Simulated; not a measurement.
# Eu2Zn4, PBE: a self-consistent calculation at fixed positions

Program: an electronic-structure code (development build), plane waves with its own PAW datasets. The cell is a known structure type with other elements put in, then strained and with its atoms displaced. It was generated, and needn't be a real material.

## Input

Lengths are in Å, energies in eV and positions fractional. Keys for the starting density, mixing and convergence are left out.

```yaml
crystal:
  lattice:
    - [0.034363, 3.951328, 3.868988]
    - [4.12696, -0.07345, 3.9768]
    - [4.072579, 4.00476, -0.019069]
  atoms:
    - { symbol: Eu, position: [0.99283, 0.000177, 0.995204] }
    - { symbol: Eu, position: [0.238641, 0.241975, 0.258575] }
    - { symbol: Zn, position: [0.633409, 0.623719, 0.618256] }
    - { symbol: Zn, position: [0.124, 0.625619, 0.629104] }
    - { symbol: Zn, position: [0.614677, 0.638155, 0.138807] }
    - { symbol: Zn, position: [0.62996, 0.13015, 0.633803] }
kpoints:
  mp_grid: { grid: [4, 4, 4], shift: [0.5, 0.0, 0.5] }
magnetization:
  spin_polarized: false
scf:
  occupations: { method: fermi_dirac }
  lower_state_search: "off"
hamiltonian:
  pseudopotentials: { kind: paw }
  xc: pbe
basis:
  ecutwfc: 420
```

## Result

- Free energy: -30797.8250 eV per cell, -5132.9708 eV per atom (its zero depends on the PAW datasets)
- Energy extrapolated to zero smearing: -30797.0128 eV per cell
- Valence electrons: 82
- k-points at the start of the run: 32
- Spin: not polarised

Electrons near each atom are the smooth valence density's integral over a sphere (radii in Å: Eu 1.40, Zn 1.40). The spheres may overlap, only waves up to 11 Å⁻¹ are summed, and the values aren't ionic charges.

| Atom | Electrons |
|---|---|
| Eu 1 | 14.74 |
| Eu 2 | 14.74 |
| Zn 3 | 11.15 |
| Zn 4 | 11.14 |
| Zn 5 | 11.13 |
| Zn 6 | 11.14 |

Long-wave Fourier components of the smooth valence density, as its integral over the cell times exp(-iG·r), in electrons:

| h k l | d, Å | Re | Im |
|---|---|---|---|
| 0 1 0 | 4.720 | -0.42 | 1.76 |
| 0 0 1 | 4.636 | -2.54 | 1.56 |
| 1 1 1 | 4.604 | -4.08 | 1.28 |
| 1 0 0 | 4.551 | -0.40 | 2.29 |
| 0 1 1 | 4.082 | 2.71 | 0.24 |
| 1 0 1 | 4.013 | -0.58 | 0.73 |
| 1 1 0 | 3.930 | 0.06 | -0.93 |
| 1 -1 0 | 2.868 | 18.2 | 1.24 |
| 1 2 1 | 2.863 | 18.2 | 1.21 |
| 1 1 2 | 2.855 | 18.3 | 0.49 |
| 0 1 -1 | 2.854 | 18.2 | 0.35 |
| 1 0 -1 | 2.800 | 17.9 | -0.81 |
| 2 1 1 | 2.764 | 17.5 | 1.36 |
| 0 2 1 | 2.475 | 17.4 | 19.6 |

This state isn't known to be the ground state.
